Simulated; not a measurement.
# Rb2Br6W, BLYP: a self-consistent calculation at fixed positions

Program: an electronic-structure code (development build), plane waves with its own PAW datasets. The cell is a crystal's, with a point defect. It was generated, and needn't be a real material.

## Input

Lengths are in Å, energies in eV and positions fractional. Keys for the starting density, mixing and convergence are left out.

```yaml
crystal:
  lattice:
    - [-0.002709, 5.287115, 5.093232]
    - [5.245081, 0.002024, 5.088499]
    - [5.297759, 5.33506, -0.050654]
  atoms:
    - { symbol: Rb, position: [0.250364, 0.250504, 0.255563] }
    - { symbol: Rb, position: [0.744974, 0.755564, 0.75538] }
    - { symbol: Br, position: [0.760522, 0.247297, 0.23772] }
    - { symbol: Br, position: [0.240744, 0.765687, 0.237248] }
    - { symbol: Br, position: [0.233531, 0.762838, 0.758437] }
    - { symbol: Br, position: [0.756779, 0.242725, 0.765506] }
    - { symbol: Br, position: [0.239003, 0.241521, 0.757096] }
    - { symbol: W, position: [0.759388, 0.753543, 0.239339] }
    - { symbol: Br, position: [0.996536, 0.992443, 0.004932] }
kpoints:
  mp_grid: { grid: [3, 3, 3], shift: [0.5, 0.5, 0.0] }
magnetization:
  spin_polarized: false
scf:
  occupations: { method: fermi_dirac, width: 0.0349 }
  lower_state_search: "off"
hamiltonian:
  pseudopotentials: { kind: paw }
  xc: blyp
basis:
  ecutwfc: 420
```

## Result

- Free energy: -33734.1221 eV per cell, -3748.2358 eV per atom (its zero depends on the PAW datasets)
- Energy extrapolated to zero smearing: -33734.0962 eV per cell
- Valence electrons: 74
- k-points at the start of the run: 14
- Spin: not polarised

Electrons near each atom are the smooth valence density's integral over a sphere (radii in Å: Rb 1.40, Br 1.40, W 1.40). The spheres may overlap, only waves up to 11 Å⁻¹ are summed, and the values aren't ionic charges.

| Atom | Electrons |
|---|---|
| Rb 1 | 7.45 |
| Rb 2 | 7.45 |
| Br 3 | 6.03 |
| Br 4 | 6.04 |
| Br 5 | 6.05 |
| Br 6 | 6.04 |
| Br 7 | 6.15 |
| W 8 | 12.01 |
| Br 9 | 6.33 |

Long-wave Fourier components of the smooth valence density, as its integral over the cell times exp(-iG·r), in electrons:

| h k l | d, Å | Re | Im |
|---|---|---|---|
| 0 0 1 | 6.098 | 8.21 | -5.98 |
| 1 0 0 | 6.025 | 7.76 | 5.96 |
| 1 1 1 | 6.019 | 7.11 | 6.00 |
| 0 1 0 | 6.018 | 7.54 | 6.00 |
| 1 0 1 | 5.310 | 8.17 | 0.78 |
| 0 1 1 | 5.272 | 8.11 | 1.17 |
| 1 1 0 | 5.116 | -3.52 | 0.45 |
| 1 1 2 | 3.759 | 11.4 | 0.06 |
| 1 -1 0 | 3.724 | 11.4 | -0.67 |
| 0 1 -1 | 3.700 | 1.26 | 0.83 |
| 1 0 -1 | 3.691 | 1.30 | 1.63 |
| 2 1 1 | 3.668 | 1.20 | 0.50 |
| 1 2 1 | 3.652 | 1.11 | -0.45 |
| 1 0 2 | 3.208 | 2.74 | -4.67 |

This state isn't known to be the ground state.
